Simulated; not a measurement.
# Cr4Se3K, LDA with spin-orbit coupling: a self-consistent calculation at fixed positions

Program: an electronic-structure code (development build), plane waves with its own PAW datasets. The cell is a known structure type with other elements put in, at an estimated volume. It was generated, and needn't be a real material.

## Input

Lengths are in Å, energies in eV and positions fractional. Keys for the starting density, mixing and convergence are left out.

```yaml
crystal:
  lattice:
    - [4.010352, 0.0, 0.0]
    - [0.0, 4.010352, 0.0]
    - [0.0, 0.0, 9.699567]
  atoms:
    - { symbol: Cr, position: [0.0, 0.5, 0.16146], spin: 3, spin_axis: [1.0, 0.0, 0.0] }
    - { symbol: Cr, position: [0.5, 0.0, 0.16146], spin: 3, spin_axis: [1.0, 0.0, 0.0] }
    - { symbol: Cr, position: [0.0, 0.5, 0.83854], spin: 3, spin_axis: [1.0, 0.0, 0.0] }
    - { symbol: Cr, position: [0.5, 0.0, 0.83854], spin: 3, spin_axis: [1.0, 0.0, 0.0] }
    - { symbol: Se, position: [0.5, 0.5, 0.0] }
    - { symbol: Se, position: [0.0, 0.0, 0.30109] }
    - { symbol: Se, position: [0.0, 0.0, 0.69891] }
    - { symbol: K, position: [0.5, 0.5, 0.5] }
kpoints:
  mp_grid: { grid: [5, 5, 2], shift: [0.5, 0.5, 0.0] }
magnetization:
  noncollinear: true
  spin_orbit: true
scf:
  occupations: { method: fermi_dirac }
hamiltonian:
  pseudopotentials: { kind: paw_fr }
  xc: lda
basis:
  ecutwfc: 420
```

## Result

- Free energy: -30939.8771 eV per cell, -3867.4846 eV per atom (its zero depends on the PAW datasets)
- Energy extrapolated to zero smearing: -30939.8170 eV per cell
- Valence electrons: 113
- k-points at the start of the run: 50 (the crystal's symmetry wasn't imposed)
- Spin: spinor wavefunctions
- Total spin moment of the cell: about (0.0, 0.0, 0.0) μB

Electrons near each atom are the smooth valence density's integral over a sphere (radii in Å: Cr 1.40, Se 1.40, K 1.40). The spheres may overlap, only waves up to 11 Å⁻¹ are summed, and the values aren't ionic charges. The spin moments are the program's own, under a smooth weight round each atom that overlaps its neighbours', so an atom can show some of a neighbour's spin and they needn't add up to the total.

| Atom | Electrons | Spin moment (x, y, z), μB |
|---|---|---|
| Cr 1 | 13.47 | 0.00, 0.00, 2.65 |
| Cr 2 | 13.47 | 0.00, 0.00, -2.65 |
| Cr 3 | 13.47 | 0.00, 0.00, -2.65 |
| Cr 4 | 13.47 | 0.00, 0.00, 2.65 |
| Se 5 | 15.40 | 0.00, 0.00, 0.00 |
| Se 6 | 15.33 | 0.00, 0.00, 0.00 |
| Se 7 | 15.33 | 0.00, 0.00, 0.00 |
| K 8 | 7.80 | 0.00, 0.00, 0.00 |

Long-wave Fourier components of the smooth valence density, as its integral over the cell times exp(-iG·r), in electrons:

| h k l | d, Å | Re | Im |
|---|---|---|---|
| 0 0 1 | 9.700 | 25.6 | 0.00 |
| 0 0 2 | 4.850 | -22.4 | 0.00 |
| 0 1 0 | 4.010 | 6.56 | 0.00 |
| 1 0 0 | 4.010 | 6.56 | 0.00 |
| 0 1 1 | 3.706 | -14.0 | 0.00 |
| 0 1 -1 | 3.706 | -14.0 | 0.00 |
| 1 0 1 | 3.706 | -14.0 | 0.00 |
| 1 0 -1 | 3.706 | -14.0 | 0.00 |
| 0 0 3 | 3.233 | -14.6 | 0.00 |
| 0 1 2 | 3.091 | -33.9 | 0.00 |
| 0 1 -2 | 3.091 | -33.9 | 0.00 |
| 1 0 2 | 3.091 | -33.9 | 0.00 |
| 1 0 -2 | 3.091 | -33.9 | 0.00 |
| 1 1 0 | 2.836 | 0.15 | 0.00 |

This state isn't known to be the ground state.
